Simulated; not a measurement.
# Ni4O4H4F4, PBE +U: a self-consistent calculation at fixed positions

Program: an electronic-structure code (development build), plane waves with its own PAW datasets. The cell is a known structure type with other elements put in, then strained and with its atoms displaced. It was generated, and needn't be a real material.

## Input

Lengths are in Å, energies in eV and positions fractional. Keys for the starting density, mixing and convergence are left out.

```yaml
crystal:
  lattice:
    - [9.772956, -0.064369, -0.067235]
    - [-0.019588, 2.977568, -0.001494]
    - [-0.031005, -0.002265, 4.446262]
  atoms:
    - { symbol: Ni, position: [0.140317, 0.745243, 0.53151], spin: 2.0 }
    - { symbol: Ni, position: [0.365466, 0.25749, 0.029498], spin: -2.0 }
    - { symbol: Ni, position: [0.63831, 0.760491, 0.961948], spin: 2.0 }
    - { symbol: Ni, position: [0.865864, 0.243235, 0.460736], spin: -2.0 }
    - { symbol: O, position: [0.45035, 0.734771, 0.774017], spin: 0.0 }
    - { symbol: O, position: [0.04948, 0.258818, 0.287081], spin: 0.0 }
    - { symbol: O, position: [0.950363, 0.747002, 0.714094], spin: 0.0 }
    - { symbol: O, position: [0.550091, 0.240301, 0.207398], spin: 0.0 }
    - { symbol: H, position: [0.941299, 0.745951, 0.903452], spin: 0.0 }
    - { symbol: H, position: [0.561364, 0.267219, 0.405407], spin: 0.0 }
    - { symbol: H, position: [0.440198, 0.748072, 0.597264], spin: 0.0 }
    - { symbol: H, position: [0.06154, 0.253044, 0.096657], spin: 0.0 }
    - { symbol: F, position: [0.205874, 0.236853, 0.776619], spin: 0.0 }
    - { symbol: F, position: [0.298025, 0.743631, 0.274558], spin: 0.0 }
    - { symbol: F, position: [0.704116, 0.259885, 0.721386], spin: 0.0 }
    - { symbol: F, position: [0.791698, 0.744144, 0.230684], spin: 0.0 }
kpoints:
  mp_grid: { grid: [2, 6, 4], shift: [0.0, 0.0, 0.5] }
magnetization:
  spin_polarized: true
scf:
  occupations: { method: fermi_dirac, width: 0.0944 }
hamiltonian:
  pseudopotentials: { kind: paw }
  xc: pbe
  hubbard:
    projectors: all-electron-ortho-atomic
    sites: [{ species: Ni, l: d, u_eff: 2.78 }]
basis:
  ecutwfc: 420
```

## Result

- Free energy: -28918.2009 eV per cell, -1807.3876 eV per atom (its zero depends on the PAW datasets)
- Energy extrapolated to zero smearing: -28918.2009 eV per cell
- Valence electrons: 128
- k-points at the start of the run: 24
- Spin: collinear
- Total spin moment of the cell: about 0.0 μB

Electrons near each atom are the smooth valence density's integral over a sphere (radii in Å: Ni 1.38, O 0.95, H 0.66, F 0.96). The spheres may overlap, only waves up to 11 Å⁻¹ are summed, and the values aren't ionic charges. The spin moments are the program's own, from other spheres that don't overlap.

| Atom | Electrons | Spin moment, μB |
|---|---|---|
| Ni 1 | 17.96 | 1.63 |
| Ni 2 | 18.01 | -1.62 |
| Ni 3 | 18.02 | 1.62 |
| Ni 4 | 18.00 | -1.63 |
| O 5 | 6.09 | -0.01 |
| O 6 | 6.03 | 0.02 |
| O 7 | 6.03 | -0.02 |
| O 8 | 5.99 | 0.02 |
| H 9 | 1.43 | 0.00 |
| H 10 | 1.29 | 0.00 |
| H 11 | 1.66 | 0.00 |
| H 12 | 1.40 | 0.00 |
| F 13 | 6.79 | 0.03 |
| F 14 | 6.78 | -0.03 |
| F 15 | 6.78 | 0.04 |
| F 16 | 6.80 | -0.03 |

Long-wave Fourier components of the smooth valence density, as its integral over the cell times exp(-iG·r), in electrons:

| h k l | d, Å | Re | Im |
|---|---|---|---|
| 1 0 0 | 9.772 | -0.47 | -0.09 |
| 2 0 0 | 4.886 | -11.1 | 0.24 |
| 0 0 1 | 4.446 | -0.43 | 0.18 |
| 1 0 -1 | 4.068 | -40.0 | 1.35 |
| 1 0 1 | 4.026 | -39.2 | -0.64 |
| 2 0 -1 | 3.311 | -11.8 | 0.00 |
| 2 0 1 | 3.266 | 12.3 | -0.34 |
| 3 0 0 | 3.257 | 0.42 | 0.18 |
| 0 1 0 | 2.977 | -0.46 | 0.05 |
| 1 -1 0 | 2.859 | 0.02 | 1.66 |
| 1 1 0 | 2.838 | 0.12 | 1.06 |
| 3 0 -1 | 2.645 | 38.2 | -1.95 |
| 3 0 1 | 2.610 | 37.1 | -0.69 |
| 2 -1 0 | 2.558 | -28.1 | 0.50 |

This state isn't known to be the ground state.
